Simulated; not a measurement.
# C, HSE06: a self-consistent calculation at fixed positions

Program: an electronic-structure code (development build), plane waves with its own PAW datasets. The system is an isolated atom, molecule or cluster in a periodic box.

## Input

Lengths are in Å, energies in eV and positions fractional. Keys for the starting density, mixing and convergence are left out.

```yaml
crystal:
  lattice:
    - [9.535315, 0.0, 0.0]
    - [0.0, 9.535315, 0.0]
    - [0.0, 0.0, 9.535315]
  atoms:
    - { symbol: C, position: [0.5, 0.5, 0.5], spin: 2.0 }
kpoints:
  mp_grid: { grid: [1, 1, 1], shift: [0, 0, 0] }
magnetization:
  spin_polarized: true
scf:
  occupations: { method: gaussian, width: 0.0823 }
hamiltonian:
  pseudopotentials: { kind: paw }
  xc: hse06
basis:
  ecutwfc: 420
```

## Result

- Free energy: -243.2452 eV per cell, -243.2452 eV per atom (its zero depends on the PAW datasets)
- Valence electrons: 4
- Spin: collinear
- Total spin moment of the cell: about 2.0 μB

Electrons near each atom are the smooth valence density's integral over a sphere (radii in Å: C 1.06). The spheres may overlap, only waves up to 11 Å⁻¹ are summed, and the values aren't ionic charges. The spin moments are the program's own, from other spheres that don't overlap.

| Atom | Electrons | Spin moment, μB |
|---|---|---|
| C 1 | 2.90 | 2.00 |

Long-wave Fourier components of the smooth valence density, as its integral over the cell times exp(-iG·r), in electrons:

| h k l | d, Å | Re | Im |
|---|---|---|---|
| 0 0 1 | 9.535 | -3.74 | 0.00 |
| 0 1 0 | 9.535 | -3.71 | 0.00 |
| 1 0 0 | 9.535 | -3.75 | 0.00 |
| 0 1 1 | 6.742 | 3.45 | 0.00 |
| 0 1 -1 | 6.742 | 3.49 | 0.00 |
| 1 0 1 | 6.742 | 3.58 | 0.00 |
| 1 0 -1 | 6.742 | 3.44 | 0.00 |
| 1 1 0 | 6.742 | 3.46 | 0.00 |
| 1 -1 0 | 6.742 | 3.52 | 0.00 |
| 1 1 1 | 5.505 | -3.29 | 0.00 |
| 1 1 -1 | 5.505 | -3.20 | 0.00 |
| 1 -1 1 | 5.505 | -3.38 | 0.00 |
| 1 -1 -1 | 5.505 | -3.21 | 0.00 |
| 0 0 2 | 4.768 | 3.08 | 0.00 |

This state isn't known to be the ground state.
